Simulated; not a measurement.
# O7SrNb2Li2, a composed functional: a self-consistent calculation at fixed positions

Program: an electronic-structure code (development build), plane waves with its own PAW datasets. The cell is disordered. It was generated, and needn't be a real material.

## Input

Lengths are in Å, energies in eV and positions fractional. Keys for the starting density, mixing and convergence are left out.

```yaml
crystal:
  lattice:
    - [4.746202, -0.53428, -0.076186]
    - [-0.586245, 5.68411, -0.160267]
    - [-0.297104, -0.721004, 5.911166]
  atoms:
    - { symbol: O, position: [0.929028, 0.423068, 0.407622] }
    - { symbol: O, position: [0.194523, 0.680099, 0.516024] }
    - { symbol: Sr, position: [0.360101, 0.909359, 0.921958] }
    - { symbol: O, position: [0.927681, 0.828697, 0.444498] }
    - { symbol: Nb, position: [0.098773, 0.339238, 0.763114] }
    - { symbol: Nb, position: [0.572951, 0.076686, 0.45336] }
    - { symbol: Li, position: [0.593594, 0.570201, 0.559503] }
    - { symbol: Li, position: [0.639947, 0.420223, 0.119226] }
    - { symbol: O, position: [0.781986, 0.840815, 0.173502] }
    - { symbol: O, position: [0.154801, 0.295315, 0.152572] }
    - { symbol: O, position: [0.81513, 0.723064, 0.886971] }
    - { symbol: O, position: [0.319588, 0.600513, 0.252779] }
kpoints:
  mp_grid: { grid: [4, 3, 3], shift: [0.5, 0.0, 0.0] }
magnetization:
  spin_polarized: false
scf:
  occupations: { method: fermi_dirac }
  lower_state_search: "off"
hamiltonian:
  pseudopotentials: { kind: paw }
  xc:
    exchange: { pbe: { weight: 1.0, kappa: 1.179, mu: 0.2114 } }
    correlation: pbesol
basis:
  ecutwfc: 420
```

## Result

- Free energy: -17045.1163 eV per cell, -1420.4264 eV per atom (its zero depends on the PAW datasets)
- Energy extrapolated to zero smearing: -17044.9635 eV per cell
- Valence electrons: 84
- k-points at the start of the run: 18
- Spin: not polarised

Electrons near each atom are the smooth valence density's integral over a sphere (radii in Å: O 0.95, Sr 1.40, Nb 1.40, Li 1.40). The spheres may overlap, only waves up to 11 Å⁻¹ are summed, and the values aren't ionic charges.

| Atom | Electrons |
|---|---|
| O 1 | 5.51 |
| O 2 | 5.47 |
| Sr 3 | 8.15 |
| O 4 | 5.42 |
| Nb 5 | 10.97 |
| Nb 6 | 11.00 |
| Li 7 | 3.19 |
| Li 8 | 2.84 |
| O 9 | 5.44 |
| O 10 | 5.41 |
| O 11 | 5.47 |
| O 12 | 5.43 |

Long-wave Fourier components of the smooth valence density, as its integral over the cell times exp(-iG·r), in electrons:

| h k l | d, Å | Re | Im |
|---|---|---|---|
| 0 0 1 | 5.880 | -8.40 | -5.22 |
| 0 1 0 | 5.516 | -2.82 | 5.60 |
| 1 0 0 | 4.651 | 6.66 | -2.76 |
| 0 1 -1 | 4.383 | -2.30 | 1.36 |
| 1 -1 0 | 4.024 | -6.11 | 9.71 |
| 1 0 -1 | 3.808 | -5.45 | -7.50 |
| 0 1 1 | 3.739 | 3.51 | 0.82 |
| 1 0 1 | 3.506 | 3.22 | -0.02 |
| 1 -1 1 | 3.387 | 14.9 | -0.32 |
| 1 -1 -1 | 3.259 | 10.7 | 2.28 |
| 1 1 0 | 3.220 | -16.1 | 4.75 |
| 1 1 -1 | 3.023 | -13.6 | -6.37 |
| 0 0 2 | 2.940 | 4.27 | 7.78 |
| 0 1 -2 | 2.783 | 13.8 | 3.12 |

This state isn't known to be the ground state.
